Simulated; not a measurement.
# Cs4Si2P4, LDA: a self-consistent calculation at fixed positions

Program: an electronic-structure code (development build), plane waves with its own PAW datasets. The cell is strained, with displaced atoms. It was generated, and needn't be a real material.

## Input

Lengths are in Å, energies in eV and positions fractional. Keys for the starting density, mixing and convergence are left out.

```yaml
crystal:
  lattice:
    - [-0.075815, -0.134753, 6.377787]
    - [7.051742, -3.784666, 3.183606]
    - [7.201176, 3.924039, -3.356467]
  atoms:
    - { symbol: Cs, position: [0.324206, 0.030217, 0.674454] }
    - { symbol: Cs, position: [0.660673, 0.978156, 0.322416] }
    - { symbol: Cs, position: [0.171703, 0.702957, 0.029842] }
    - { symbol: Cs, position: [0.839228, 0.337304, 0.972636] }
    - { symbol: Si, position: [0.258083, 0.503095, 0.506639] }
    - { symbol: Si, position: [0.758162, 0.484894, 0.491787] }
    - { symbol: P, position: [0.371157, 0.724515, 0.452761] }
    - { symbol: P, position: [0.628673, 0.260805, 0.533565] }
    - { symbol: P, position: [0.156173, 0.431957, 0.738033] }
    - { symbol: P, position: [0.870681, 0.563873, 0.276606] }
kpoints:
  mp_grid: { grid: [4, 3, 3], shift: [0.0, 0.0, 0.5] }
magnetization:
  spin_polarized: false
scf:
  occupations: { method: fermi_dirac }
  lower_state_search: "off"
hamiltonian:
  pseudopotentials: { kind: paw }
  xc: lda
basis:
  ecutwfc: 420
```

## Result

- Free energy: -26145.5365 eV per cell, -2614.5537 eV per atom (its zero depends on the PAW datasets)
- Energy extrapolated to zero smearing: -26145.5360 eV per cell
- Valence electrons: 64
- k-points at the start of the run: 19
- Spin: not polarised

Electrons near each atom are the smooth valence density's integral over a sphere (radii in Å: Cs 1.40, Si 1.40, P 1.39). The spheres may overlap, only waves up to 11 Å⁻¹ are summed, and the values aren't ionic charges.

| Atom | Electrons |
|---|---|
| Cs 1 | 6.69 |
| Cs 2 | 6.68 |
| Cs 3 | 6.68 |
| Cs 4 | 6.67 |
| Si 5 | 3.66 |
| Si 6 | 3.54 |
| P 7 | 4.54 |
| P 8 | 4.48 |
| P 9 | 4.47 |
| P 10 | 4.62 |

Long-wave Fourier components of the smooth valence density, as its integral over the cell times exp(-iG·r), in electrons:

| h k l | d, Å | Re | Im |
|---|---|---|---|
| 0 1 1 | 7.124 | 6.20 | 0.92 |
| 0 0 1 | 6.736 | -7.94 | -0.49 |
| 0 1 0 | 6.632 | -6.75 | -0.02 |
| 1 0 -1 | 5.868 | 0.89 | -0.54 |
| 1 1 0 | 5.767 | -1.07 | -0.55 |
| 1 1 -1 | 4.979 | -0.36 | -0.92 |
| 1 0 0 | 4.776 | -0.38 | -0.82 |
| 1 0 -2 | 4.141 | 8.98 | 0.58 |
| 0 1 2 | 4.057 | -9.78 | -0.87 |
| 1 2 0 | 4.024 | -7.25 | 2.60 |
| 0 2 1 | 3.989 | -11.4 | 2.43 |
| 1 -1 -1 | 3.978 | -6.47 | -1.87 |
| 1 1 1 | 3.957 | 7.68 | -1.02 |
| 1 -1 -2 | 3.851 | -0.93 | -0.17 |

This state isn't known to be the ground state.
